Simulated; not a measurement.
# AuLi2Sb, r2SCAN: a self-consistent calculation at fixed positions

Program: an electronic-structure code (development build), plane waves with its own PAW datasets. The cell is strained, with displaced atoms. It was generated, and needn't be a real material.

## Input

Lengths are in Å, energies in eV and positions fractional. Keys for the starting density, mixing and convergence are left out.

```yaml
crystal:
  lattice:
    - [-0.034237, 3.287423, 3.193786]
    - [3.239235, -0.060823, 3.220372]
    - [3.238071, 3.312845, -0.05966]
  atoms:
    - { symbol: Au, position: [0.768077, 0.747116, 0.775482] }
    - { symbol: Li, position: [0.522119, 0.467357, 0.491707] }
    - { symbol: Sb, position: [0.016685, 0.983779, 0.988415] }
    - { symbol: Li, position: [0.244784, 0.246635, 0.256206] }
kpoints:
  mp_grid: { grid: [5, 5, 5], shift: [0.5, 0.5, 0.0] }
magnetization:
  spin_polarized: false
scf:
  occupations: { method: methfessel_paxton, width: 0.1987 }
  lower_state_search: "off"
hamiltonian:
  pseudopotentials: { kind: paw }
  xc: r2scan
basis:
  ecutwfc: 500
```

## Result

- Free energy: -20075.1173 eV per cell, -5018.7793 eV per atom (its zero depends on the PAW datasets)
- Energy extrapolated to zero smearing: -20075.1179 eV per cell
- Valence electrons: 40
- k-points at the start of the run: 63
- Spin: not polarised

Electrons near each atom are the smooth valence density's integral over a sphere (radii in Å: Au 1.40, Li 1.40, Sb 1.40). The spheres may overlap, only waves up to 11 Å⁻¹ are summed, and the values aren't ionic charges.

| Atom | Electrons |
|---|---|
| Au 1 | 17.95 |
| Li 2 | 2.65 |
| Sb 3 | 13.23 |
| Li 4 | 2.68 |

Long-wave Fourier components of the smooth valence density, as the integral over the cell of the density times exp(-iG·r), in electrons:

| h k l | d, Å | Re | Im |
|---|---|---|---|
| 0 1 0 | 3.813 | 8.28 | 12.6 |
| 0 0 1 | 3.812 | 10.6 | 12.4 |
| 1 0 0 | 3.773 | 10.1 | 10.9 |
| 1 1 1 | 3.721 | 4.83 | -10.8 |
| 1 0 1 | 3.329 | -2.65 | 2.99 |
| 0 1 1 | 3.256 | -3.14 | 3.97 |
| 1 1 0 | 3.236 | -2.99 | 1.19 |
| 0 1 -1 | 2.352 | 18.9 | 2.14 |
| 1 -1 0 | 2.341 | 18.7 | -3.10 |
| 1 1 2 | 2.315 | 18.0 | -2.38 |
| 1 0 -1 | 2.307 | 18.6 | -0.97 |
| 2 1 1 | 2.291 | 18.0 | -3.34 |
| 1 2 1 | 2.283 | 18.1 | -0.34 |
| 1 -1 1 | 2.017 | 6.41 | 4.95 |

This state isn't known to be the ground state.
